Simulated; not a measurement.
# ClBi2O4Yb, PBE: a self-consistent calculation at fixed positions

Program: an electronic-structure code (development build), plane waves with its own PAW datasets. The cell is strained, with displaced atoms. It was generated, and needn't be a real material.

## Input

Lengths are in Å, energies in eV and positions fractional. Keys for the starting density, mixing and convergence are left out.

```yaml
crystal:
  lattice:
    - [3.861403, -0.020982, 0.014799]
    - [-0.020982, 3.87361, 0.007449]
    - [0.034246, 0.017237, 8.908566]
  atoms:
    - { symbol: Cl, position: [0.986678, 0.002172, 0.498556] }
    - { symbol: Bi, position: [0.52272, 0.504158, 0.714524] }
    - { symbol: Bi, position: [0.473421, 0.493165, 0.284731] }
    - { symbol: O, position: [0.509752, 0.001731, 0.844598] }
    - { symbol: O, position: [0.98027, 0.491833, 0.852115] }
    - { symbol: O, position: [0.498006, 0.991967, 0.135415] }
    - { symbol: O, position: [0.021455, 0.491739, 0.153821] }
    - { symbol: Yb, position: [0.001439, 0.970297, 0.996338] }
kpoints:
  mp_grid: { grid: [5, 5, 2], shift: [0.0, 0.5, 0.0] }
magnetization:
  spin_polarized: false
scf:
  occupations: { method: fermi_dirac }
  lower_state_search: "off"
hamiltonian:
  pseudopotentials: { kind: paw }
  xc: pbe
basis:
  ecutwfc: 420
```

## Result

- Free energy: -41941.5678 eV per cell, -5242.6960 eV per atom (its zero depends on the PAW datasets)
- Energy extrapolated to zero smearing: -41941.4400 eV per cell
- Valence electrons: 85
- k-points at the start of the run: 26
- Spin: not polarised

Electrons near each atom are the smooth valence density's integral over a sphere (radii in Å: Cl 1.28, Bi 1.40, O 0.95, Yb 1.40). The spheres may overlap, only waves up to 11 Å⁻¹ are summed, and the values aren't ionic charges.

| Atom | Electrons |
|---|---|
| Cl 1 | 6.19 |
| Bi 2 | 12.71 |
| Bi 3 | 12.69 |
| O 4 | 5.67 |
| O 5 | 5.68 |
| O 6 | 5.64 |
| O 7 | 5.68 |
| Yb 8 | 22.09 |

Long-wave Fourier components of the smooth valence density, as its integral over the cell times exp(-iG·r), in electrons:

| h k l | d, Å | Re | Im |
|---|---|---|---|
| 0 0 1 | 8.908 | 24.2 | 0.77 |
| 0 0 2 | 4.454 | -0.68 | 0.68 |
| 0 1 0 | 3.873 | 3.52 | 2.89 |
| 1 0 0 | 3.861 | 3.96 | 0.20 |
| 0 1 1 | 3.557 | 17.2 | 4.12 |
| 1 0 1 | 3.553 | 13.3 | -0.51 |
| 0 1 -1 | 3.547 | 18.1 | 2.37 |
| 1 0 -1 | 3.533 | 21.3 | -0.23 |
| 0 0 3 | 2.969 | 5.61 | 0.02 |
| 1 0 2 | 2.929 | 32.1 | 1.57 |
| 0 1 2 | 2.929 | 34.0 | 3.66 |
| 0 1 -2 | 2.917 | 33.1 | 2.71 |
| 1 0 -2 | 2.906 | 32.7 | -1.03 |
| 1 -1 0 | 2.750 | 15.5 | -1.81 |

This state isn't known to be the ground state.
